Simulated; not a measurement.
# Ir2Ga4Nd2, r2SCAN: a self-consistent calculation at fixed positions

Program: an electronic-structure code (development build), plane waves with its own PAW datasets. The cell is a known structure type with other elements put in, then strained and with its atoms displaced. It was generated, and needn't be a real material.

## Input

Lengths are in Å, energies in eV and positions fractional. Keys for the starting density, mixing and convergence are left out.

```yaml
crystal:
  lattice:
    - [4.43666, -0.025858, -0.021389]
    - [2.272502, -8.938756, 0.043983]
    - [0.021088, 0.025732, -4.338592]
  atoms:
    - { symbol: Ir, position: [0.442319, 0.156041, 0.554484] }
    - { symbol: Ir, position: [0.588376, 0.819751, 0.404699] }
    - { symbol: Ga, position: [0.948897, 0.007718, 0.538746] }
    - { symbol: Nd, position: [0.19948, 0.726393, 0.991738] }
    - { symbol: Nd, position: [0.828109, 0.240941, 0.03053] }
    - { symbol: Ga, position: [0.246804, 0.415487, 0.527224] }
    - { symbol: Ga, position: [0.667197, 0.574309, 0.471985] }
    - { symbol: Ga, position: [0.514281, 0.983618, 0.974527] }
kpoints:
  mp_grid: { grid: [4, 2, 4], shift: [0.5, 0.5, 0.0] }
magnetization:
  spin_polarized: false
scf:
  occupations: { method: fermi_dirac, width: 0.14 }
  lower_state_search: standard
hamiltonian:
  pseudopotentials: { kind: paw }
  xc: r2scan
basis:
  ecutwfc: 500
```

## Result

- Free energy: -53747.5709 eV per cell, -6718.4464 eV per atom (its zero depends on the PAW datasets)
- Energy extrapolated to zero smearing: -53746.9323 eV per cell
- Valence electrons: 114
- k-points at the start of the run: 16
- Spin: not polarised

Electrons near each atom are the smooth valence density's integral over a sphere (radii in Å: Ir 1.40, Ga 1.40, Nd 1.40). The spheres may overlap, only waves up to 11 Å⁻¹ are summed, and the values aren't ionic charges.

| Atom | Electrons |
|---|---|
| Ir 1 | 16.23 |
| Ir 2 | 16.18 |
| Ga 3 | 12.32 |
| Nd 4 | 11.53 |
| Nd 5 | 11.49 |
| Ga 6 | 12.20 |
| Ga 7 | 12.40 |
| Ga 8 | 12.41 |

Long-wave Fourier components of the smooth valence density, as its integral over the cell times exp(-iG·r), in electrons:

| h k l | d, Å | Re | Im |
|---|---|---|---|
| 0 1 0 | 8.925 | 17.4 | 1.06 |
| 0 2 0 | 4.462 | 0.72 | -4.09 |
| 0 0 1 | 4.338 | -25.7 | -0.06 |
| 1 1 0 | 4.317 | -10.3 | 1.87 |
| 1 0 0 | 4.293 | -21.7 | 4.56 |
| 0 1 -1 | 3.920 | -2.98 | -0.78 |
| 0 1 1 | 3.883 | 15.9 | 6.04 |
| 1 2 0 | 3.577 | 7.29 | 4.70 |
| 1 -1 0 | 3.536 | -3.05 | 11.6 |
| 0 2 -1 | 3.130 | -18.9 | -5.08 |
| 0 2 1 | 3.092 | -8.79 | 8.70 |
| 1 0 1 | 3.071 | 16.0 | 0.28 |
| 1 1 1 | 3.070 | 3.87 | -0.99 |
| 1 1 -1 | 3.050 | 22.5 | -2.92 |

This state isn't known to be the ground state.
